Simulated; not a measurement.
# O9SrTa2Bi2, a composed functional: a self-consistent calculation at fixed positions

Program: an electronic-structure code (development build), plane waves with its own PAW datasets. The cell is a known structure type with other elements put in, then strained and with its atoms displaced. It was generated, and needn't be a real material.

## Input

Lengths are in Å, energies in eV and positions fractional. Keys for the starting density, mixing and convergence are left out.

```yaml
crystal:
  lattice:
    - [-0.03551, 3.935951, 0.0061]
    - [3.932, -0.03551, 0.020924]
    - [1.88007, 1.930344, -12.99188]
  atoms:
    - { symbol: O, position: [0.352394, 0.296734, 0.316533] }
    - { symbol: O, position: [0.637579, 0.665893, 0.683816] }
    - { symbol: Sr, position: [0.991681, 0.976071, 0.99497] }
    - { symbol: Ta, position: [0.437584, 0.435575, 0.164237] }
    - { symbol: Ta, position: [0.559906, 0.570055, 0.837199] }
    - { symbol: O, position: [0.518319, 0.469187, 0.997385] }
    - { symbol: O, position: [0.712781, 0.241654, 0.499682] }
    - { symbol: O, position: [0.288403, 0.728183, 0.506597] }
    - { symbol: O, position: [0.913808, 0.409025, 0.161812] }
    - { symbol: O, position: [0.3848, 0.962707, 0.151231] }
    - { symbol: O, position: [0.098275, 0.588404, 0.844156] }
    - { symbol: O, position: [0.559123, 0.084964, 0.831486] }
    - { symbol: Bi, position: [0.24208, 0.209504, 0.595067] }
    - { symbol: Bi, position: [0.784519, 0.777736, 0.41228] }
kpoints:
  mp_grid: { grid: [5, 5, 2], shift: [0.0, 0.5, 0.0] }
magnetization:
  spin_polarized: false
scf:
  occupations: { method: fermi_dirac }
  lower_state_search: "off"
hamiltonian:
  pseudopotentials: { kind: paw }
  xc: { exchange: r2scan, correlation: pbe }
basis:
  ecutwfc: 500
```

## Result

- Free energy: -53386.0960 eV per cell, -3813.2926 eV per atom (its zero depends on the PAW datasets)
- Energy extrapolated to zero smearing: -53386.0960 eV per cell
- Valence electrons: 120
- k-points at the start of the run: 26
- Spin: not polarised

Electrons near each atom are the smooth valence density's integral over a sphere (radii in Å: O 0.95, Sr 1.40, Ta 1.40, Bi 1.40). The spheres may overlap, only waves up to 11 Å⁻¹ are summed, and the values aren't ionic charges.

| Atom | Electrons |
|---|---|
| O 1 | 5.63 |
| O 2 | 5.64 |
| Sr 3 | 8.01 |
| Ta 4 | 11.79 |
| Ta 5 | 12.00 |
| O 6 | 5.78 |
| O 7 | 5.77 |
| O 8 | 5.75 |
| O 9 | 5.85 |
| O 10 | 5.84 |
| O 11 | 5.90 |
| O 12 | 5.85 |
| Bi 13 | 12.61 |
| Bi 14 | 12.55 |

Long-wave Fourier components of the smooth valence density, as the integral over the cell of the density times exp(-iG·r), in electrons:

| h k l | d, Å | Re | Im |
|---|---|---|---|
| 0 0 1 | 13.005 | 0.24 | 1.36 |
| 0 0 2 | 6.502 | 8.00 | -0.49 |
| 0 0 3 | 4.335 | -23.8 | 0.37 |
| 0 1 0 | 3.893 | -13.6 | -1.74 |
| 1 0 0 | 3.893 | -20.6 | -1.50 |
| 1 0 1 | 3.889 | -5.74 | -2.80 |
| 0 1 1 | 3.881 | -13.5 | -1.12 |
| 0 1 -1 | 3.595 | -1.91 | -0.13 |
| 1 0 -1 | 3.588 | -2.22 | 1.82 |
| 1 0 2 | 3.579 | -5.57 | 3.00 |
| 0 1 2 | 3.566 | -5.71 | 1.24 |
| 0 0 4 | 3.251 | -13.1 | 0.57 |
| 0 1 -2 | 3.152 | 23.3 | 2.58 |
| 1 0 -2 | 3.143 | 22.7 | 0.69 |

This state isn't known to be the ground state.
